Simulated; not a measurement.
# Ti2Cl2O2, PBE0: a self-consistent calculation at fixed positions

Program: an electronic-structure code (development build), plane waves with its own PAW datasets. The cell matches entry 1538554 of the Crystallography Open Database, at 1.049 times its volume per atom.

## Input

Lengths are in Å, energies in eV and positions fractional. Keys for the starting density, mixing and convergence are left out.

```yaml
crystal:
  lattice:
    - [3.85095585, 0.0, 0.0]
    - [0.0, 3.43436168, 0.0]
    - [0.0, 0.0, 8.15914921]
  atoms:
    - { symbol: Ti, position: [0.0, 0.5, 0.122], spin: 1.0 }
    - { symbol: Ti, position: [0.5, 0.0, 0.878], spin: -1.0 }
    - { symbol: Cl, position: [0.0, 0.0, 0.32] }
    - { symbol: Cl, position: [0.5, 0.5, 0.68] }
    - { symbol: O, position: [0.0, 0.0, 0.935] }
    - { symbol: O, position: [0.5, 0.5, 0.065] }
kpoints:
  mp_grid: { grid: [5, 5, 3], shift: [0, 0, 0] }
magnetization:
  spin_polarized: true
scf:
  occupations: { method: methfessel_paxton, width: 0.0139 }
hamiltonian:
  pseudopotentials: { kind: paw }
  xc: pbe0
basis:
  ecutwfc: 420
```

## Result

- Free energy: -8304.0673 eV per cell, -1384.0112 eV per atom (its zero depends on the PAW datasets)
- Energy extrapolated to zero smearing: -8304.0673 eV per cell
- Valence electrons: 50
- k-points at the start of the run: 18
- Spin: collinear
- Total spin moment of the cell: about 0.0 μB

Electrons near each atom are the smooth valence density's integral over a sphere (radii in Å: Ti 1.40, Cl 1.28, O 0.95). The spheres may overlap, only waves up to 11 Å⁻¹ are summed, and the values aren't ionic charges. The spin moments are the program's own, from other spheres that don't overlap.

| Atom | Electrons | Spin moment, μB |
|---|---|---|
| Ti 1 | 11.15 | 0.70 |
| Ti 2 | 11.15 | -0.70 |
| Cl 3 | 6.33 | 0.01 |
| Cl 4 | 6.33 | -0.01 |
| O 5 | 5.77 | 0.03 |
| O 6 | 5.77 | -0.03 |

Long-wave Fourier components of the smooth valence density, as its integral over the cell times exp(-iG·r), in electrons:

| h k l | d, Å | Re | Im |
|---|---|---|---|
| 0 0 1 | 8.159 | 20.9 | 0.00 |
| 0 0 2 | 4.080 | 1.58 | 0.00 |
| 1 0 1 | 3.482 | 0.00 | -14.8 |
| 1 0 -1 | 3.482 | 0.00 | 14.8 |
| 0 1 1 | 3.165 | 0.00 | 7.11 |
| 0 1 -1 | 3.165 | 0.00 | -7.11 |
| 1 0 2 | 2.800 | 0.00 | -2.58 |
| 1 0 -2 | 2.800 | 0.00 | 2.58 |
| 0 0 3 | 2.720 | -0.17 | 0.00 |
| 0 1 2 | 2.627 | 0.00 | 23.1 |
| 0 1 -2 | 2.627 | 0.00 | -23.1 |
| 1 1 0 | 2.563 | 0.80 | 0.00 |
| 1 -1 0 | 2.563 | 0.80 | 0.00 |
| 1 1 1 | 2.445 | -3.66 | 0.00 |

This state isn't known to be the ground state. A hybrid can settle in a wrong state on a partly filled d or f shell, so these values are doubtful.
